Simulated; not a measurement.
# P4Pd4Sr2, a composed functional: a self-consistent calculation at fixed positions

Program: an electronic-structure code (development build), plane waves with its own PAW datasets. The cell is strained, with displaced atoms. It was generated, and needn't be a real material.

## Input

Lengths are in Å, energies in eV and positions fractional. Keys for the starting density, mixing and convergence are left out.

```yaml
crystal:
  lattice:
    - [-2.042258, 2.048683, 4.66585]
    - [4.12664, 0.014131, 0.012215]
    - [2.07052, 6.162744, -4.660803]
  atoms:
    - { symbol: P, position: [0.084165, 0.39773, 0.301781] }
    - { symbol: P, position: [0.577723, 0.379705, 0.797484] }
    - { symbol: P, position: [0.396193, 0.629393, 0.183454] }
    - { symbol: P, position: [0.948502, 0.6043, 0.681693] }
    - { symbol: Pd, position: [0.130567, 0.248253, 0.633348] }
    - { symbol: Pd, position: [0.637755, 0.264738, 0.102639] }
    - { symbol: Pd, position: [0.374565, 0.793519, 0.856961] }
    - { symbol: Pd, position: [0.862904, 0.744308, 0.371577] }
    - { symbol: Sr, position: [0.982217, 0.000228, 0.017515] }
    - { symbol: Sr, position: [0.474825, 0.997687, 0.500779] }
kpoints:
  mp_grid: { grid: [4, 5, 3], shift: [0.0, 0.0, 0.5] }
magnetization:
  spin_polarized: false
scf:
  occupations: { method: fermi_dirac, width: 0.0299 }
  lower_state_search: "off"
hamiltonian:
  pseudopotentials: { kind: paw }
  xc: { exchange: r2scan, correlation: pbe }
basis:
  ecutwfc: 500
```

## Result

- Free energy: -38094.5776 eV per cell, -3809.4578 eV per atom (its zero depends on the PAW datasets)
- Energy extrapolated to zero smearing: -38094.5713 eV per cell
- Valence electrons: 112
- k-points at the start of the run: 31
- Spin: not polarised

Electrons near each atom are the smooth valence density's integral over a sphere (radii in Å: P 1.39, Pd 1.40, Sr 1.40). The spheres may overlap, only waves up to 11 Å⁻¹ are summed, and the values aren't ionic charges.

| Atom | Electrons |
|---|---|
| P 1 | 5.25 |
| P 2 | 5.26 |
| P 3 | 5.13 |
| P 4 | 5.30 |
| Pd 5 | 17.81 |
| Pd 6 | 17.67 |
| Pd 7 | 17.80 |
| Pd 8 | 17.66 |
| Sr 9 | 8.28 |
| Sr 10 | 8.24 |

Long-wave Fourier components of the smooth valence density, as its integral over the cell times exp(-iG·r), in electrons:

| h k l | d, Å | Re | Im |
|---|---|---|---|
| 0 0 1 | 7.514 | 0.82 | 2.49 |
| 1 0 0 | 4.965 | 0.21 | -0.21 |
| 1 0 -1 | 4.671 | -43.7 | 6.50 |
| 0 1 0 | 3.783 | 5.92 | -0.25 |
| 1 -1 -1 | 3.766 | -0.32 | 2.39 |
| 1 0 1 | 3.760 | 7.02 | 0.57 |
| 0 0 2 | 3.757 | 2.59 | -1.98 |
| 0 1 1 | 3.631 | 3.70 | 0.41 |
| 1 -1 0 | 3.604 | -2.57 | -2.91 |
| 1 0 -2 | 3.399 | -0.67 | 8.05 |
| 0 1 -1 | 3.173 | -0.25 | -5.87 |
| 1 -1 -2 | 3.171 | -3.29 | -2.02 |
| 0 1 2 | 2.921 | -30.0 | -1.75 |
| 1 -1 1 | 2.901 | -29.2 | -4.63 |

This state isn't known to be the ground state.
